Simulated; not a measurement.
# Rb2LiF6V, PBE +U: a self-consistent calculation at fixed positions

Program: an electronic-structure code (development build), plane waves with its own PAW datasets. The cell is a known structure type with other elements put in, then strained and with its atoms displaced. It was generated, and needn't be a real material.

## Input

Lengths are in Å, energies in eV and positions fractional. Keys for the starting density, mixing and convergence are left out.

```yaml
crystal:
  lattice:
    - [0.089316, 4.244991, 4.319098]
    - [4.214901, 0.171168, 4.237245]
    - [4.400469, 4.348707, -0.0144]
  atoms:
    - { symbol: Rb, position: [0.236236, 0.246492, 0.256749] }
    - { symbol: Rb, position: [0.747973, 0.747918, 0.749295] }
    - { symbol: Li, position: [0.49218, 0.506632, 0.493489] }
    - { symbol: F, position: [0.785263, 0.222134, 0.223682] }
    - { symbol: F, position: [0.213185, 0.794022, 0.222306] }
    - { symbol: F, position: [0.21193, 0.78778, 0.773342] }
    - { symbol: F, position: [0.782057, 0.222429, 0.791141] }
    - { symbol: F, position: [0.219182, 0.225952, 0.784081] }
    - { symbol: F, position: [0.782344, 0.771449, 0.232377] }
    - { symbol: V, position: [0.003883, 0.003451, 0.994381] }
kpoints:
  mp_grid: { grid: [4, 4, 4], shift: [0.5, 0.5, 0.5] }
magnetization:
  spin_polarized: true
scf:
  occupations: { method: fermi_dirac }
hamiltonian:
  pseudopotentials: { kind: paw }
  xc: pbe
  hubbard:
    projectors: all-electron-ortho-atomic
    sites: [{ species: V, l: d, u: 2.71, j: 0.43 }]
    double_counting: amf
total_charge: 1
basis:
  ecutwfc: 420
```

## Result

- Free energy: -14519.9631 eV per cell, -1451.9963 eV per atom (its zero depends on the PAW datasets)
- Energy extrapolated to zero smearing: -14519.9629 eV per cell
- Valence electrons: 75
- k-points at the start of the run: 32
- Spin: collinear
- Total spin moment of the cell: about 1.0 μB

Electrons near each atom are the smooth valence density's integral over a sphere (radii in Å: Rb 1.40, Li 1.40, F 0.96, V 1.40). The spheres may overlap, only waves up to 11 Å⁻¹ are summed, and the values aren't ionic charges. The spin moments are the program's own, from other spheres that don't overlap.

| Atom | Electrons | Spin moment, μB |
|---|---|---|
| Rb 1 | 7.45 | 0.00 |
| Rb 2 | 7.45 | 0.00 |
| Li 3 | 2.30 | 0.00 |
| F 4 | 6.69 | 0.02 |
| F 5 | 6.70 | 0.01 |
| F 6 | 6.70 | 0.02 |
| F 7 | 6.72 | 0.01 |
| F 8 | 6.70 | 0.03 |
| F 9 | 6.69 | 0.03 |
| V 10 | 13.55 | 0.67 |

Eigenvalues of the Hubbard occupation matrices (spin up; spin down):

- V 10 3d: 0.18 0.19 0.27 0.30 0.99; 0.12 0.19 0.19 0.28 0.29

Long-wave Fourier components of the smooth valence density, as its integral over the cell times exp(-iG·r), in electrons:

| h k l | d, Å | Re | Im |
|---|---|---|---|
| 0 0 1 | 5.026 | 14.8 | 0.00 |
| 1 1 1 | 5.005 | 14.7 | -0.60 |
| 1 0 0 | 4.863 | 16.9 | -0.26 |
| 0 1 0 | 4.740 | 15.4 | -0.33 |
| 1 1 0 | 4.284 | 13.2 | -2.01 |
| 0 1 1 | 4.255 | 13.3 | -1.32 |
| 1 0 1 | 4.204 | 13.8 | -0.23 |
| 1 1 2 | 3.093 | 9.10 | 0.77 |
| 1 0 -1 | 3.055 | 8.84 | 0.26 |
| 2 1 1 | 3.026 | 9.02 | 1.86 |
| 1 2 1 | 2.985 | 8.19 | -0.26 |
| 0 1 -1 | 2.975 | 8.67 | -1.29 |
| 1 -1 0 | 2.898 | 8.88 | -0.78 |
| 0 1 2 | 2.625 | 4.80 | -0.11 |

This state isn't known to be the ground state.
